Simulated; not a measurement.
# Cl2Ge5Sr3Co2, PBEsol with spin-orbit coupling: a self-consistent calculation at fixed positions

Program: an electronic-structure code (development build), plane waves with its own PAW datasets. The cell is a known structure type with other elements put in, then strained and with its atoms displaced. It was generated, and needn't be a real material.

## Input

Lengths are in Å, energies in eV and positions fractional. Keys for the starting density, mixing and convergence are left out.

```yaml
crystal:
  lattice:
    - [-0.061789, 4.156614, 0.083879]
    - [4.134571, -0.061789, 0.10077]
    - [1.72733, 1.790154, -13.074092]
  atoms:
    - { symbol: Cl, position: [0.284177, 0.304809, 0.410326] }
    - { symbol: Cl, position: [0.698157, 0.705659, 0.587511] }
    - { symbol: Ge, position: [0.505884, 0.497598, 0.000194] }
    - { symbol: Sr, position: [0.991553, 0.004492, 0.000251] }
    - { symbol: Sr, position: [0.15319, 0.15576, 0.687298] }
    - { symbol: Sr, position: [0.843091, 0.843311, 0.319259] }
    - { symbol: Co, position: [0.4163, 0.417611, 0.159128] }
    - { symbol: Co, position: [0.568073, 0.583555, 0.843443] }
    - { symbol: Ge, position: [0.08631, 0.579026, 0.822213] }
    - { symbol: Ge, position: [0.595423, 0.098016, 0.819498] }
    - { symbol: Ge, position: [0.909604, 0.413647, 0.176677] }
    - { symbol: Ge, position: [0.404036, 0.902724, 0.181427] }
kpoints:
  mp_grid: { grid: [4, 5, 2], shift: [0.0, 0.0, 0.5] }
magnetization:
  noncollinear: true
  spin_orbit: true
scf:
  occupations: { method: fermi_dirac }
hamiltonian:
  pseudopotentials: { kind: paw_fr }
  xc: pbesol
basis:
  ecutwfc: 420
```

## Result

- Free energy: -44058.4648 eV per cell, -3671.5387 eV per atom (its zero depends on the PAW datasets)
- Energy extrapolated to zero smearing: -44058.4059 eV per cell
- Valence electrons: 148
- k-points at the start of the run: 20
- Spin: spinor wavefunctions, with every site's spin moment under 0.01 μB

Electrons near each atom are the smooth valence density's integral over a sphere (radii in Å: Cl 1.28, Ge 1.40, Sr 1.40, Co 1.39). The spheres may overlap, only waves up to 11 Å⁻¹ are summed, and the values aren't ionic charges.

| Atom | Electrons |
|---|---|
| Cl 1 | 6.18 |
| Cl 2 | 6.17 |
| Ge 3 | 13.62 |
| Sr 4 | 8.34 |
| Sr 5 | 8.27 |
| Sr 6 | 8.20 |
| Co 7 | 18.23 |
| Co 8 | 18.25 |
| Ge 9 | 13.67 |
| Ge 10 | 13.67 |
| Ge 11 | 13.65 |
| Ge 12 | 13.65 |

Long-wave Fourier components of the smooth valence density, as its integral over the cell times exp(-iG·r), in electrons:

| h k l | d, Å | Re | Im |
|---|---|---|---|
| 0 0 1 | 13.147 | 45.8 | -0.09 |
| 0 0 2 | 6.573 | -29.5 | 0.66 |
| 0 0 3 | 4.382 | -42.1 | -0.16 |
| 1 0 0 | 4.128 | -25.5 | -0.37 |
| 0 1 0 | 4.110 | -27.0 | -0.63 |
| 1 0 1 | 4.076 | -26.3 | -0.18 |
| 0 1 1 | 4.049 | -25.3 | -0.69 |
| 1 0 -1 | 3.813 | -11.1 | 0.51 |
| 0 1 -1 | 3.808 | -13.6 | -0.88 |
| 1 0 2 | 3.695 | -11.3 | 1.42 |
| 0 1 2 | 3.667 | -11.8 | 0.15 |
| 0 1 -2 | 3.328 | 9.91 | 0.67 |
| 1 0 -2 | 3.326 | 10.6 | 1.83 |
| 0 0 4 | 3.287 | -16.6 | 0.40 |

This state isn't known to be the ground state.
